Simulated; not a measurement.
# Ce3Pd3Mg3N, PBE: a self-consistent calculation at fixed positions

Program: an electronic-structure code (development build), plane waves with its own PAW datasets. The cell is a crystal's, with a point defect. It was generated, and needn't be a real material.

## Input

Lengths are in Å, energies in eV and positions fractional. Keys for the starting density, mixing and convergence are left out.

```yaml
crystal:
  lattice:
    - [3.686316, 6.741752, 0.090613]
    - [-3.857171, 6.840396, 0.069645]
    - [0.011214, 0.049485, 4.127216]
  atoms:
    - { symbol: Ce, position: [0.601699, 0.411082, 0.519893] }
    - { symbol: Ce, position: [0.405534, 0.013331, 0.523736] }
    - { symbol: Ce, position: [0.967726, 0.597889, 0.553646] }
    - { symbol: Pd, position: [0.022198, 0.962404, 0.529161] }
    - { symbol: Mg, position: [0.241308, 0.787979, 0.954821] }
    - { symbol: Mg, position: [0.762162, 0.968161, 0.979017] }
    - { symbol: Mg, position: [0.997002, 0.2031, 0.960308] }
    - { symbol: Pd, position: [0.340971, 0.33685, 0.04426] }
    - { symbol: Pd, position: [0.666447, 0.673851, 0.022684] }
    - { symbol: "N", position: [0.787454, 0.947117, 0.439386] }
kpoints:
  mp_grid: { grid: [3, 3, 4], shift: [0.0, 0.0, 0.0] }
magnetization:
  spin_polarized: false
scf:
  occupations: { method: fermi_dirac }
  lower_state_search: "off"
hamiltonian:
  pseudopotentials: { kind: paw }
  xc: pbe
basis:
  ecutwfc: 420
```

## Result

- Free energy: -46804.7873 eV per cell, -4680.4787 eV per atom (its zero depends on the PAW datasets)
- Energy extrapolated to zero smearing: -46804.4248 eV per cell
- Valence electrons: 125
- k-points at the start of the run: 19
- Spin: not polarised

Electrons near each atom are the smooth valence density's integral over a sphere (radii in Å: Ce 1.40, Pd 1.40, Mg 1.40, N 1.02). The spheres may overlap, only waves up to 11 Å⁻¹ are summed, and the values aren't ionic charges.

| Atom | Electrons |
|---|---|
| Ce 1 | 9.28 |
| Ce 2 | 9.31 |
| Ce 3 | 9.39 |
| Pd 4 | 17.71 |
| Mg 5 | 9.24 |
| Mg 6 | 9.50 |
| Mg 7 | 9.09 |
| Pd 8 | 17.21 |
| Pd 9 | 17.34 |
| N 10 | 4.92 |

Long-wave Fourier components of the smooth valence density, as its integral over the cell times exp(-iG·r), in electrons:

| h k l | d, Å | Re | Im |
|---|---|---|---|
| 1 1 0 | 6.788 | 2.83 | 4.20 |
| 0 1 0 | 6.666 | 11.6 | 7.51 |
| 1 0 0 | 6.522 | 4.26 | 5.05 |
| 0 0 1 | 4.126 | 13.2 | 4.70 |
| 1 2 0 | 3.925 | 24.7 | 4.45 |
| 2 1 0 | 3.837 | 22.4 | -6.77 |
| 1 -1 0 | 3.771 | 31.7 | -3.04 |
| 1 1 1 | 3.564 | -8.30 | 1.75 |
| 0 1 1 | 3.519 | -16.2 | 2.83 |
| 1 0 1 | 3.514 | -13.4 | 5.60 |
| 0 1 -1 | 3.498 | -10.8 | -6.04 |
| 1 1 -1 | 3.489 | -15.8 | -10.1 |
| 1 0 -1 | 3.461 | -15.5 | -9.49 |
| 2 2 0 | 3.394 | 1.28 | -6.16 |

This state isn't known to be the ground state.
